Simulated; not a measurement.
# Ir2K6, PBEsol: a self-consistent calculation at fixed positions

Program: an electronic-structure code (development build), plane waves with its own PAW datasets. The cell is a known structure type with other elements put in, at an estimated volume. It was generated, and needn't be a real material.

## Input

Lengths are in Å, energies in eV and positions fractional. Keys for the starting density, mixing and convergence are left out.

```yaml
crystal:
  lattice:
    - [2.79799181, 4.8462628, 0.0]
    - [-2.79799181, 4.8462628, 0.0]
    - [0.0, 0.0, 9.88220489]
  atoms:
    - { symbol: Ir, position: [0.3333, 0.3334, 0.25], spin: 1, spin_axis: [0.47115, 0.3068, -0.82698] }
    - { symbol: Ir, position: [0.6666, 0.6667, 0.75], spin: 1, spin_axis: [0.93798, -0.02637, 0.34569] }
    - { symbol: K, position: [0.3333, 0.3334, 0.5833] }
    - { symbol: K, position: [0.6666, 0.6667, 0.0833] }
    - { symbol: K, position: [0.3333, 0.3334, 0.9167] }
    - { symbol: K, position: [0.6667, 0.6667, 0.4167] }
    - { symbol: K, position: [0.0, 0.0, 0.25] }
    - { symbol: K, position: [0.0, 0.0, 0.75] }
kpoints:
  mp_grid: { grid: [4, 4, 2], shift: [0.0, 0.0, 0.0] }
magnetization:
  noncollinear: true
  spin_orbit: false
scf:
  occupations: { method: fermi_dirac }
hamiltonian:
  pseudopotentials: { kind: paw }
  xc: pbesol
basis:
  ecutwfc: 420
```

## Result

- Free energy: -32688.1215 eV per cell, -4086.0152 eV per atom (its zero depends on the PAW datasets)
- Energy extrapolated to zero smearing: -32688.0166 eV per cell
- Valence electrons: 88
- k-points at the start of the run: 20
- Spin: spinor wavefunctions, with every site's spin moment under 0.01 μB

Electrons near each atom are the smooth valence density's integral over a sphere (radii in Å: Ir 1.40, K 1.40). The spheres may overlap, only waves up to 11 Å⁻¹ are summed, and the values aren't ionic charges.

| Atom | Electrons |
|---|---|
| Ir 1 | 15.74 |
| Ir 2 | 15.74 |
| K 3 | 7.87 |
| K 4 | 7.87 |
| K 5 | 7.87 |
| K 6 | 7.87 |
| K 7 | 7.90 |
| K 8 | 7.90 |

Long-wave Fourier components of the smooth valence density, as its integral over the cell times exp(-iG·r), in electrons:

| h k l | d, Å | Re | Im |
|---|---|---|---|
| 0 0 2 | 4.941 | -28.4 | 0.00 |
| 0 1 0 | 4.846 | -14.1 | 0.01 |
| 1 0 0 | 4.846 | -14.1 | -0.01 |
| 1 1 0 | 4.846 | -14.1 | 0.00 |
| 0 1 1 | 4.351 | -11.7 | 0.00 |
| 0 1 -1 | 4.351 | 11.7 | 0.00 |
| 1 0 1 | 4.351 | -11.7 | -0.01 |
| 1 0 -1 | 4.351 | 11.7 | 0.00 |
| 1 1 1 | 4.351 | 11.7 | 0.00 |
| 1 1 -1 | 4.351 | -11.7 | 0.00 |
| 0 1 2 | 3.460 | -5.65 | 0.00 |
| 0 1 -2 | 3.460 | -5.65 | 0.00 |
| 1 0 2 | 3.460 | -5.65 | 0.01 |
| 1 0 -2 | 3.460 | -5.64 | 0.00 |

This state isn't known to be the ground state.
